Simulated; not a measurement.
# K2Rh4In18, PBE: a self-consistent calculation at fixed positions

Program: an electronic-structure code (development build), plane waves with its own PAW datasets. The cell is disordered. It was generated, and needn't be a real material.

## Input

Lengths are in Å, energies in eV and positions fractional. Keys for the starting density, mixing and convergence are left out.

```yaml
crystal:
  lattice:
    - [8.180256, -0.314219, -0.483413]
    - [-0.106899, 8.21846, 1.812883]
    - [-0.73832, -2.014575, 8.621546]
  atoms:
    - { symbol: K, position: [0.260909, 0.2085, 0.021055] }
    - { symbol: K, position: [0.881031, 0.664793, 0.78474] }
    - { symbol: Rh, position: [0.421931, 0.883287, 0.10179] }
    - { symbol: Rh, position: [0.252506, 0.218756, 0.522625] }
    - { symbol: Rh, position: [0.254363, 0.646408, 0.479223] }
    - { symbol: Rh, position: [0.932109, 0.754109, 0.406836] }
    - { symbol: In, position: [0.104037, 0.890797, 0.174518] }
    - { symbol: In, position: [0.968092, 0.421527, 0.446404] }
    - { symbol: In, position: [0.986087, 0.492477, 0.133395] }
    - { symbol: In, position: [0.602199, 0.160122, 0.242721] }
    - { symbol: In, position: [0.288833, 0.584661, 0.018453] }
    - { symbol: In, position: [0.165419, 0.434975, 0.735202] }
    - { symbol: In, position: [0.644539, 0.580215, 0.045272] }
    - { symbol: In, position: [0.575299, 0.066533, 0.886315] }
    - { symbol: In, position: [0.507482, 0.381525, 0.792638] }
    - { symbol: In, position: [0.448623, 0.715595, 0.769939] }
    - { symbol: In, position: [0.42736, 0.952433, 0.473136] }
    - { symbol: In, position: [0.66394, 0.297698, 0.539855] }
    - { symbol: In, position: [0.919789, 0.033973, 0.901181] }
    - { symbol: In, position: [0.408702, 0.414332, 0.319065] }
    - { symbol: In, position: [0.761271, 0.896115, 0.136072] }
    - { symbol: In, position: [0.588228, 0.708474, 0.340843] }
    - { symbol: In, position: [0.763523, 0.979083, 0.60164] }
    - { symbol: In, position: [0.945439, 0.092153, 0.367836] }
kpoints:
  mp_grid: { grid: [3, 2, 2], shift: [0.0, 0.5, 0.0] }
magnetization:
  spin_polarized: false
scf:
  occupations: { method: fermi_dirac }
  lower_state_search: "off"
hamiltonian:
  pseudopotentials: { kind: paw }
  xc: pbe
basis:
  ecutwfc: 420
```

## Result

- Free energy: -129442.9710 eV per cell, -5393.4571 eV per atom (its zero depends on the PAW datasets)
- Energy extrapolated to zero smearing: -129442.7403 eV per cell
- Valence electrons: 320
- k-points at the start of the run: 6
- Spin: not polarised

Electrons near each atom are the smooth valence density's integral over a sphere (radii in Å: K 1.40, Rh 1.40, In 1.40). The spheres may overlap, only waves up to 11 Å⁻¹ are summed, and the values aren't ionic charges.

| Atom | Electrons |
|---|---|
| K 1 | 7.98 |
| K 2 | 7.90 |
| Rh 3 | 16.18 |
| Rh 4 | 16.01 |
| Rh 5 | 15.99 |
| Rh 6 | 16.06 |
| In 7 | 11.49 |
| In 8 | 11.54 |
| In 9 | 11.42 |
| In 10 | 11.54 |
| In 11 | 11.59 |
| In 12 | 11.55 |
| In 13 | 11.56 |
| In 14 | 11.50 |
| In 15 | 11.57 |
| In 16 | 11.45 |
| In 17 | 11.47 |
| In 18 | 11.53 |
| In 19 | 11.53 |
| In 20 | 11.53 |
| In 21 | 11.71 |
| In 22 | 11.55 |
| In 23 | 11.54 |
| In 24 | 11.57 |

Long-wave Fourier components of the smooth valence density, as its integral over the cell times exp(-iG·r), in electrons:

| h k l | d, Å | Re | Im |
|---|---|---|---|
| 0 0 1 | 8.806 | -18.8 | -32.2 |
| 0 1 0 | 8.399 | 2.29 | 17.2 |
| 1 0 0 | 8.112 | -22.7 | -4.13 |
| 1 0 -1 | 6.404 | -20.4 | 16.1 |
| 0 1 -1 | 6.138 | -12.7 | 29.6 |
| 1 -1 0 | 6.034 | 0.96 | 28.9 |
| 0 1 1 | 6.018 | 26.8 | 2.65 |
| 1 1 0 | 5.654 | -8.55 | 33.6 |
| 1 0 1 | 5.608 | -12.8 | -4.16 |
| 1 -1 -1 | 5.185 | 17.5 | -0.43 |
| 1 1 -1 | 5.004 | 13.0 | -11.9 |
| 1 -1 1 | 4.793 | -8.61 | 5.94 |
| 1 1 1 | 4.545 | -6.53 | -10.2 |
| 0 0 2 | 4.403 | 29.9 | 10.4 |

This state isn't known to be the ground state.
